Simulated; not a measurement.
# Dy2Cu6, r2SCAN: a self-consistent calculation at fixed positions

Program: an electronic-structure code (development build), plane waves with its own PAW datasets. The cell is a known structure type with other elements put in, at an estimated volume. It was generated, and needn't be a real material.

## Input

Lengths are in Å, energies in eV and positions fractional. Keys for the starting density, mixing and convergence are left out.

```yaml
crystal:
  lattice:
    - [3.777521, 0.0, 0.0]
    - [1.88876, -9.682116, 0.0]
    - [0.0, 0.0, -3.662569]
  atoms:
    - { symbol: Dy, position: [0.4161, 0.1678, 0.75] }
    - { symbol: Dy, position: [0.5839, 0.8322, 0.25] }
    - { symbol: Cu, position: [0.0375, 0.925, 0.75] }
    - { symbol: Cu, position: [0.9625, 0.075, 0.25] }
    - { symbol: Cu, position: [0.8044, 0.3912, 0.75] }
    - { symbol: Cu, position: [0.1956, 0.6088, 0.25] }
    - { symbol: Cu, position: [0.697, 0.606, 0.75] }
    - { symbol: Cu, position: [0.303, 0.394, 0.25] }
kpoints:
  mp_grid: { grid: [5, 2, 5], shift: [0.5, 0.0, 0.0] }
magnetization:
  spin_polarized: false
scf:
  occupations: { method: fermi_dirac }
  lower_state_search: standard
hamiltonian:
  pseudopotentials: { kind: paw }
  xc: r2scan
basis:
  ecutwfc: 500
```

## Result

- Free energy: -61011.6084 eV per cell, -7626.4511 eV per atom (its zero depends on the PAW datasets)
- Energy extrapolated to zero smearing: -61011.2804 eV per cell
- Valence electrons: 154
- k-points at the start of the run: 18
- Spin: not polarised

Electrons near each atom are the smooth valence density's integral over a sphere (radii in Å: Dy 1.40, Cu 1.40). The spheres may overlap, only waves up to 11 Å⁻¹ are summed, and the values aren't ionic charges.

| Atom | Electrons |
|---|---|
| Dy 1 | 17.92 |
| Dy 2 | 17.92 |
| Cu 3 | 18.76 |
| Cu 4 | 18.76 |
| Cu 5 | 18.71 |
| Cu 6 | 18.71 |
| Cu 7 | 18.70 |
| Cu 8 | 18.70 |

Long-wave Fourier components of the smooth valence density, as its integral over the cell times exp(-iG·r), in electrons:

| h k l | d, Å | Re | Im |
|---|---|---|---|
| 0 1 0 | 9.682 | -6.10 | 0.00 |
| 0 2 0 | 4.841 | 18.3 | 0.00 |
| 1 1 0 | 3.708 | 6.19 | 0.00 |
| 1 0 0 | 3.708 | 6.19 | 0.00 |
| 0 1 1 | 3.426 | 10.3 | 0.00 |
| 0 1 -1 | 3.426 | -10.3 | 0.00 |
| 1 2 0 | 3.260 | 22.8 | 0.00 |
| 1 -1 0 | 3.260 | 22.8 | 0.00 |
| 0 3 0 | 3.227 | 4.73 | 0.00 |
| 0 2 1 | 2.921 | -2.26 | 0.00 |
| 0 2 -1 | 2.921 | 2.26 | 0.00 |
| 1 3 0 | 2.704 | 30.8 | 0.00 |
| 1 -2 0 | 2.704 | 30.8 | 0.00 |
| 1 0 1 | 2.606 | -33.4 | 0.00 |

This state isn't known to be the ground state.
